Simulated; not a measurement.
# Se2VSc, PBEsol: a self-consistent calculation at fixed positions

Program: an electronic-structure code (development build), plane waves with its own PAW datasets. The cell is a known structure type with other elements put in, at an estimated volume. It was generated, and needn't be a real material.

## Input

Lengths are in Å, energies in eV and positions fractional. Keys for the starting density, mixing and convergence are left out.

```yaml
crystal:
  lattice:
    - [1.9328785, 3.34784149, 0.0]
    - [-1.9328785, 3.34784149, 0.0]
    - [0.0, 0.0, 6.31435755]
  atoms:
    - { symbol: Se, position: [0.3333, 0.3334, 0.776] }
    - { symbol: Se, position: [0.6667, 0.6666, 0.2542] }
    - { symbol: V, position: [0.3333, 0.3334, 0.4126], spin: 2, spin_axis: [1.0, 0.0, 0.0] }
    - { symbol: Sc, position: [0.0, 0.0, 0.0] }
kpoints:
  mp_grid: { grid: [5, 5, 3], shift: [0.0, 0.0, 0.0] }
magnetization:
  noncollinear: true
  spin_orbit: false
  spin_spiral: { q: [0.0, 0.0, 0.5] }
scf:
  occupations: { method: fermi_dirac, width: 0.0229 }
hamiltonian:
  pseudopotentials: { kind: paw }
  xc: pbesol
basis:
  ecutwfc: 420
```

## Result

- Free energy: -15848.7341 eV per cell, -3962.1835 eV per atom (its zero depends on the PAW datasets)
- Energy extrapolated to zero smearing: -15848.7323 eV per cell
- Valence electrons: 56
- k-points at the start of the run: 24
- Spin: spinor wavefunctions

Electrons near each atom are the smooth valence density's integral over a sphere (radii in Å: Se 1.40, V 1.40, Sc 1.40). The spheres may overlap, only waves up to 11 Å⁻¹ are summed, and the values aren't ionic charges. The spin moments are the program's own, under a smooth weight round each atom that overlaps its neighbours', so an atom can show some of a neighbour's spin and they needn't add up to the total. Each is in the spiral's frame at its atom.

| Atom | Electrons | Spin moment (x, y, z), μB |
|---|---|---|
| Se 1 | 15.28 | 0.02, -0.03, 0.00 |
| Se 2 | 15.35 | 0.03, 0.01, 0.00 |
| V 3 | 12.31 | 1.68, -0.01, 0.00 |
| Sc 4 | 9.66 | -0.02, -0.07, 0.00 |

Long-wave Fourier components of the smooth valence density, as its integral over the cell times exp(-iG·r), in electrons:

| h k l | d, Å | Re | Im |
|---|---|---|---|
| 0 0 1 | 6.314 | 1.54 | -6.14 |
| 0 1 0 | 3.348 | -9.28 | -7.81 |
| 1 0 0 | 3.348 | -9.26 | -7.82 |
| 1 1 0 | 3.348 | -9.26 | 7.82 |
| 0 0 2 | 3.157 | -11.4 | 11.9 |
| 0 1 1 | 2.958 | 23.8 | 6.53 |
| 0 1 -1 | 2.958 | -5.80 | 2.10 |
| 1 0 1 | 2.958 | 23.8 | 6.53 |
| 1 0 -1 | 2.958 | -5.81 | 2.10 |
| 1 1 1 | 2.958 | -5.81 | -2.10 |
| 1 1 -1 | 2.958 | 23.8 | -6.53 |
| 0 1 2 | 2.297 | 19.2 | -7.64 |
| 0 1 -2 | 2.297 | 4.77 | 1.61 |
| 1 0 2 | 2.297 | 19.2 | -7.64 |

This state isn't known to be the ground state.
